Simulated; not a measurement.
# Se4Rh3, a composed functional: a self-consistent calculation at fixed positions

Program: an electronic-structure code (development build), plane waves with its own PAW datasets. The cell is a known structure type with other elements put in, then strained and with its atoms displaced. It was generated, and needn't be a real material.

## Input

Lengths are in Å, energies in eV and positions fractional. Keys for the starting density, mixing and convergence are left out.

```yaml
crystal:
  lattice:
    - [-0.037717, 3.592859, -0.027653]
    - [6.317186, -1.860088, 0.012662]
    - [3.05261, 0.011049, -5.518427]
  atoms:
    - { symbol: Se, position: [0.093586, 0.22079, 0.566425] }
    - { symbol: Se, position: [0.882551, 0.771821, 0.447824] }
    - { symbol: Se, position: [0.654408, 0.298833, 0.997105] }
    - { symbol: Se, position: [0.338794, 0.737828, 0.985785] }
    - { symbol: Rh, position: [0.690291, 0.45742, 0.296167] }
    - { symbol: Rh, position: [0.229085, 0.510693, 0.757525] }
    - { symbol: Rh, position: [0.043633, 0.994185, 0.036597] }
kpoints:
  mp_grid: { grid: [5, 3, 3], shift: [0.5, 0.5, 0.0] }
magnetization:
  spin_polarized: false
scf:
  occupations: { method: cold, width: 0.011 }
  lower_state_search: "off"
hamiltonian:
  pseudopotentials: { kind: paw }
  xc: { exchange: rpw86, correlation: lyp }
basis:
  ecutwfc: 420
```

## Result

- Free energy: -41341.1491 eV per cell, -5905.8784 eV per atom (its zero depends on the PAW datasets)
- Energy extrapolated to zero smearing: -41341.1491 eV per cell
- Valence electrons: 115
- k-points at the start of the run: 23
- Spin: not polarised

Electrons near each atom are the smooth valence density's integral over a sphere (radii in Å: Se 1.40, Rh 1.40). The spheres may overlap, only waves up to 11 Å⁻¹ are summed, and the values aren't ionic charges.

| Atom | Electrons |
|---|---|
| Se 1 | 15.19 |
| Se 2 | 15.29 |
| Se 3 | 15.57 |
| Se 4 | 15.28 |
| Rh 5 | 16.44 |
| Rh 6 | 16.67 |
| Rh 7 | 16.57 |

Long-wave Fourier components of the smooth valence density, as its integral over the cell times exp(-iG·r), in electrons:

| h k l | d, Å | Re | Im |
|---|---|---|---|
| 0 0 1 | 5.517 | 12.6 | -0.10 |
| 0 1 0 | 5.509 | -14.9 | -1.61 |
| 0 1 1 | 5.429 | 12.5 | -2.43 |
| 1 -1 0 | 3.441 | 10.7 | -5.19 |
| 1 0 0 | 3.390 | 14.1 | -2.85 |
| 0 1 -1 | 3.200 | 2.16 | 4.48 |
| 0 1 2 | 3.153 | 13.6 | -8.96 |
| 0 2 1 | 3.148 | 17.9 | 2.06 |
| 1 0 1 | 3.125 | 8.91 | -4.71 |
| 1 -1 -1 | 3.117 | 6.98 | 3.89 |
| 0 0 2 | 2.759 | 26.2 | 2.85 |
| 1 -1 1 | 2.756 | -45.2 | -7.85 |
| 0 2 0 | 2.755 | -9.59 | 8.01 |
| 1 -2 -1 | 2.728 | 24.2 | -0.92 |

This state isn't known to be the ground state.
